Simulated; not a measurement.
# Sb2Te2I2P, PBE: a self-consistent calculation at fixed positions

Program: an electronic-structure code (development build), plane waves with its own PAW datasets. The cell is a crystal's, with a point defect. It was generated, and needn't be a real material.

## Input

Lengths are in Å, energies in eV and positions fractional. Keys for the starting density, mixing and convergence are left out.

```yaml
crystal:
  lattice:
    - [7.704186, -0.00141, -0.000939]
    - [0.414773, 6.062061, 3.992099]
    - [-1.199343, -1.034344, 3.995816]
  atoms:
    - { symbol: Sb, position: [0.733984, 0.514858, 0.636385] }
    - { symbol: Sb, position: [0.246966, 0.474742, 0.383713] }
    - { symbol: Te, position: [0.097556, 0.294669, 0.865032] }
    - { symbol: Te, position: [0.924437, 0.731042, 0.098471] }
    - { symbol: I, position: [0.648083, 0.207362, 0.242042] }
    - { symbol: I, position: [0.349127, 0.779465, 0.787716] }
    - { symbol: P, position: [0.008326, 0.90842, 0.678753] }
kpoints:
  mp_grid: { grid: [3, 3, 5], shift: [0.0, 0.5, 0.5] }
magnetization:
  spin_polarized: true
scf:
  occupations: { method: fermi_dirac }
hamiltonian:
  pseudopotentials: { kind: paw }
  xc: pbe
total_charge: 1
basis:
  ecutwfc: 420
```

## Result

- Free energy: -42716.7185 eV per cell, -6102.3884 eV per atom (its zero depends on the PAW datasets)
- Energy extrapolated to zero smearing: -42716.6499 eV per cell
- Valence electrons: 100
- k-points at the start of the run: 23
- Spin: collinear, with every site's spin moment under 0.01 μB

Electrons near each atom are the smooth valence density's integral over a sphere (radii in Å: Sb 1.40, Te 1.40, I 1.40, P 1.39). The spheres may overlap, only waves up to 11 Å⁻¹ are summed, and the values aren't ionic charges.

| Atom | Electrons |
|---|---|
| Sb 1 | 12.83 |
| Sb 2 | 13.02 |
| Te 3 | 14.07 |
| Te 4 | 14.31 |
| I 5 | 14.96 |
| I 6 | 15.02 |
| P 7 | 4.56 |

Long-wave Fourier components of the smooth valence density, as its integral over the cell times exp(-iG·r), in electrons:

| h k l | d, Å | Re | Im |
|---|---|---|---|
| 1 0 0 | 7.313 | 9.43 | -2.16 |
| 0 1 0 | 6.869 | -21.5 | 2.05 |
| 1 1 0 | 5.434 | 1.89 | 5.24 |
| 1 -1 0 | 4.667 | -9.74 | -0.85 |
| 1 0 -1 | 3.999 | -0.76 | -4.00 |
| 0 1 1 | 3.995 | -0.73 | 2.59 |
| 0 0 1 | 3.906 | 4.27 | 4.90 |
| 1 -1 -1 | 3.902 | 6.53 | -4.51 |
| 2 0 0 | 3.656 | -14.6 | -4.12 |
| 2 1 0 | 3.451 | -20.7 | 7.02 |
| 0 2 0 | 3.435 | -19.2 | 4.63 |
| 1 2 0 | 3.307 | 12.5 | 6.71 |
| 2 0 -1 | 3.212 | 24.9 | 3.68 |
| 1 1 1 | 3.210 | 30.3 | 0.69 |

This state isn't known to be the ground state.
